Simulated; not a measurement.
# Sr2GaTaO6, PBE: a self-consistent calculation at fixed positions

Program: an electronic-structure code (development build), plane waves with its own PAW datasets. The cell is strained, with displaced atoms. It was generated, and needn't be a real material.

## Input

Lengths are in Å, energies in eV and positions fractional. Keys for the starting density, mixing and convergence are left out.

```yaml
crystal:
  lattice:
    - [0.002257, 5.534464, 0.005237]
    - [5.534238, 0.002257, 0.004883]
    - [2.76479, 2.764653, -3.951869]
  atoms:
    - { symbol: Sr, position: [0.755613, 0.261041, 0.485019] }
    - { symbol: Sr, position: [0.25718, 0.751962, 0.484586] }
    - { symbol: Ga, position: [0.9884, 0.006929, 0.994831] }
    - { symbol: Ta, position: [0.493438, 0.502627, 0.984356] }
    - { symbol: O, position: [0.226884, 0.248192, 0.526914] }
    - { symbol: O, position: [0.763946, 0.765063, 0.504757] }
    - { symbol: O, position: [0.237243, 0.272739, 0.996186] }
    - { symbol: O, position: [0.234926, 0.777721, 0.986219] }
    - { symbol: O, position: [0.766381, 0.733043, 0.003528] }
    - { symbol: O, position: [0.73385, 0.23256, 0.005233] }
kpoints:
  mp_grid: { grid: [4, 4, 5], shift: [0.5, 0.5, 0.0] }
magnetization:
  spin_polarized: false
scf:
  occupations: { method: fermi_dirac }
  lower_state_search: "off"
hamiltonian:
  pseudopotentials: { kind: paw }
  xc: pbe
basis:
  ecutwfc: 420
```

## Result

- Free energy: -24220.1103 eV per cell, -2422.0110 eV per atom (its zero depends on the PAW datasets)
- Energy extrapolated to zero smearing: -24220.1103 eV per cell
- Valence electrons: 82
- k-points at the start of the run: 40
- Spin: not polarised

Electrons near each atom are the smooth valence density's integral over a sphere (radii in Å: Sr 1.40, Ga 1.40, Ta 1.40, O 0.95). The spheres may overlap, only waves up to 11 Å⁻¹ are summed, and the values aren't ionic charges.

| Atom | Electrons |
|---|---|
| Sr 1 | 8.07 |
| Sr 2 | 8.06 |
| Ga 3 | 13.52 |
| Ta 4 | 11.97 |
| O 5 | 5.75 |
| O 6 | 5.79 |
| O 7 | 5.82 |
| O 8 | 5.76 |
| O 9 | 5.76 |
| O 10 | 5.79 |

Long-wave Fourier components of the smooth valence density, as its integral over the cell times exp(-iG·r), in electrons:

| h k l | d, Å | Re | Im |
|---|---|---|---|
| 1 0 0 | 4.539 | 3.66 | 0.41 |
| 0 1 0 | 4.539 | 1.89 | -0.32 |
| 0 1 1 | 4.532 | 1.94 | -0.71 |
| 1 0 1 | 4.531 | 2.95 | 0.05 |
| 0 0 1 | 3.957 | 16.7 | 1.30 |
| 1 1 1 | 3.915 | 16.3 | 1.57 |
| 1 -1 0 | 3.912 | 16.4 | 1.10 |
| 1 1 0 | 2.787 | 14.3 | 0.64 |
| 1 -1 -1 | 2.782 | 14.3 | -2.64 |
| 1 -1 1 | 2.782 | 14.1 | 2.01 |
| 1 1 2 | 2.779 | 14.2 | 6.16 |
| 2 0 1 | 2.767 | 14.3 | 0.65 |
| 0 2 1 | 2.767 | 14.5 | -0.91 |
| 1 0 -1 | 2.383 | 1.84 | 0.39 |

This state isn't known to be the ground state.
